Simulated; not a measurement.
# SrFeO3, PBE0: a self-consistent calculation at fixed positions

Program: an electronic-structure code (development build), plane waves with its own PAW datasets. The cell is a known structure type with other elements put in, at an estimated volume. It was generated, and needn't be a real material.

## Input

Lengths are in Å, energies in eV and positions fractional. Keys for the starting density, mixing and convergence are left out.

```yaml
crystal:
  lattice:
    - [3.77460146, 0.0, 0.0]
    - [0.0, 3.77460146, 0.0]
    - [0.0, 0.0, 3.77460146]
  atoms:
    - { symbol: Sr, position: [0.0, 0.0, 0.0], spin: 0.0 }
    - { symbol: Fe, position: [0.5, 0.5, 0.5], spin: 4.0 }
    - { symbol: O, position: [0.5, 0.0, 0.5], spin: 0.0 }
    - { symbol: O, position: [0.0, 0.5, 0.5], spin: 0.0 }
    - { symbol: O, position: [0.5, 0.5, 0.0], spin: 0.0 }
kpoints:
  mp_grid: { grid: [5, 5, 5], shift: [0, 0, 0] }
magnetization:
  spin_polarized: true
scf:
  occupations: { method: methfessel_paxton, width: 0.2673 }
hamiltonian:
  pseudopotentials: { kind: paw }
  xc: pbe0
basis:
  ecutwfc: 420
```

## Result

- Free energy: -9730.1963 eV per cell, -1946.0393 eV per atom (its zero depends on the PAW datasets)
- Energy extrapolated to zero smearing: -9730.1972 eV per cell
- Valence electrons: 44
- k-points at the start of the run: 10
- Spin: collinear
- Total spin moment of the cell: about 4.0 μB

Electrons near each atom are the smooth valence density's integral over a sphere (radii in Å: Sr 1.40, Fe 1.40, O 0.95). The spheres may overlap, only waves up to 11 Å⁻¹ are summed, and the values aren't ionic charges. The spin moments are the program's own, from other spheres that don't overlap.

| Atom | Electrons | Spin moment, μB |
|---|---|---|
| Sr 1 | 8.10 | 0.00 |
| Fe 2 | 16.90 | 3.44 |
| O 3 | 5.77 | 0.08 |
| O 4 | 5.77 | 0.08 |
| O 5 | 5.77 | 0.08 |

Long-wave Fourier components of the smooth valence density, as its integral over the cell times exp(-iG·r), in electrons:

| h k l | d, Å | Re | Im |
|---|---|---|---|
| 0 0 1 | 3.775 | -11.5 | 0.00 |
| 0 1 0 | 3.775 | -11.5 | 0.00 |
| 1 0 0 | 3.775 | -11.5 | 0.00 |
| 0 1 1 | 2.669 | 10.1 | 0.00 |
| 0 1 -1 | 2.669 | 10.1 | 0.00 |
| 1 0 1 | 2.669 | 10.1 | 0.00 |
| 1 0 -1 | 2.669 | 10.1 | 0.00 |
| 1 1 0 | 2.669 | 10.1 | 0.00 |
| 1 -1 0 | 2.669 | 10.1 | 0.00 |
| 1 1 1 | 2.179 | 4.08 | 0.00 |
| 1 1 -1 | 2.179 | 4.08 | 0.00 |
| 1 -1 1 | 2.179 | 4.08 | 0.00 |
| 1 -1 -1 | 2.179 | 4.08 | 0.00 |
| 0 0 2 | 1.887 | 18.1 | 0.00 |

This state isn't known to be the ground state. A hybrid can settle in a wrong state on a partly filled d or f shell, so these values are doubtful.
